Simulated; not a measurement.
# GeCs2F6, PBE: a self-consistent calculation at fixed positions

Program: an electronic-structure code (development build), plane waves with its own PAW datasets. The cell matches entry 1010286 of the Crystallography Open Database, at 1.039 times its volume per atom.

## Input

Lengths are in Å, energies in eV and positions fractional. Keys for the starting density, mixing and convergence are left out.

```yaml
crystal:
  lattice:
    - [0.0, 4.552628, 4.552628]
    - [4.552628, 0.0, 4.552628]
    - [4.552628, 4.552628, 0.0]
  atoms:
    - { symbol: Ge, position: [0.0, 0.0, 0.0] }
    - { symbol: Cs, position: [0.25, 0.25, 0.25] }
    - { symbol: Cs, position: [0.75, 0.75, 0.75] }
    - { symbol: F, position: [0.8, 0.2, 0.2] }
    - { symbol: F, position: [0.2, 0.8, 0.2] }
    - { symbol: F, position: [0.2, 0.8, 0.8] }
    - { symbol: F, position: [0.8, 0.2, 0.8] }
    - { symbol: F, position: [0.2, 0.2, 0.8] }
    - { symbol: F, position: [0.8, 0.8, 0.2] }
kpoints:
  mp_grid: { grid: [4, 4, 4], shift: [0.0, 0.0, 0.0] }
magnetization:
  spin_polarized: false
scf:
  occupations: { method: fermi_dirac }
  lower_state_search: "off"
hamiltonian:
  pseudopotentials: { kind: paw }
  xc: pbe
basis:
  ecutwfc: 420
```

## Result

- Free energy: -20494.9640 eV per cell, -2277.2182 eV per atom (its zero depends on the PAW datasets)
- Energy extrapolated to zero smearing: -20494.9640 eV per cell
- Valence electrons: 74
- k-points at the start of the run: 8
- Spin: not polarised

Electrons near each atom are the smooth valence density's integral over a sphere (radii in Å: Ge 1.40, Cs 1.40, F 0.96). The spheres may overlap, only waves up to 11 Å⁻¹ are summed, and the values aren't ionic charges.

| Atom | Electrons |
|---|---|
| Ge 1 | 15.06 |
| Cs 2 | 6.69 |
| Cs 3 | 6.69 |
| F 4 | 6.73 |
| F 5 | 6.73 |
| F 6 | 6.73 |
| F 7 | 6.73 |
| F 8 | 6.73 |
| F 9 | 6.73 |

Long-wave Fourier components of the smooth valence density, as its integral over the cell times exp(-iG·r), in electrons:

| h k l | d, Å | Re | Im |
|---|---|---|---|
| 0 0 1 | 5.257 | 23.9 | 0.00 |
| 0 1 0 | 5.257 | 23.9 | 0.00 |
| 1 0 0 | 5.257 | 23.9 | 0.00 |
| 1 1 1 | 5.257 | 23.9 | 0.00 |
| 0 1 1 | 4.553 | 15.7 | 0.00 |
| 1 0 1 | 4.553 | 15.7 | 0.00 |
| 1 1 0 | 4.553 | 15.7 | 0.00 |
| 0 1 -1 | 3.219 | 9.56 | 0.00 |
| 1 0 -1 | 3.219 | 9.56 | 0.00 |
| 1 1 2 | 3.219 | 9.56 | 0.00 |
| 1 2 1 | 3.219 | 9.56 | 0.00 |
| 1 -1 0 | 3.219 | 9.56 | 0.00 |
| 2 1 1 | 3.219 | 9.56 | 0.00 |
| 0 1 2 | 2.745 | 6.96 | 0.00 |

This state isn't known to be the ground state.
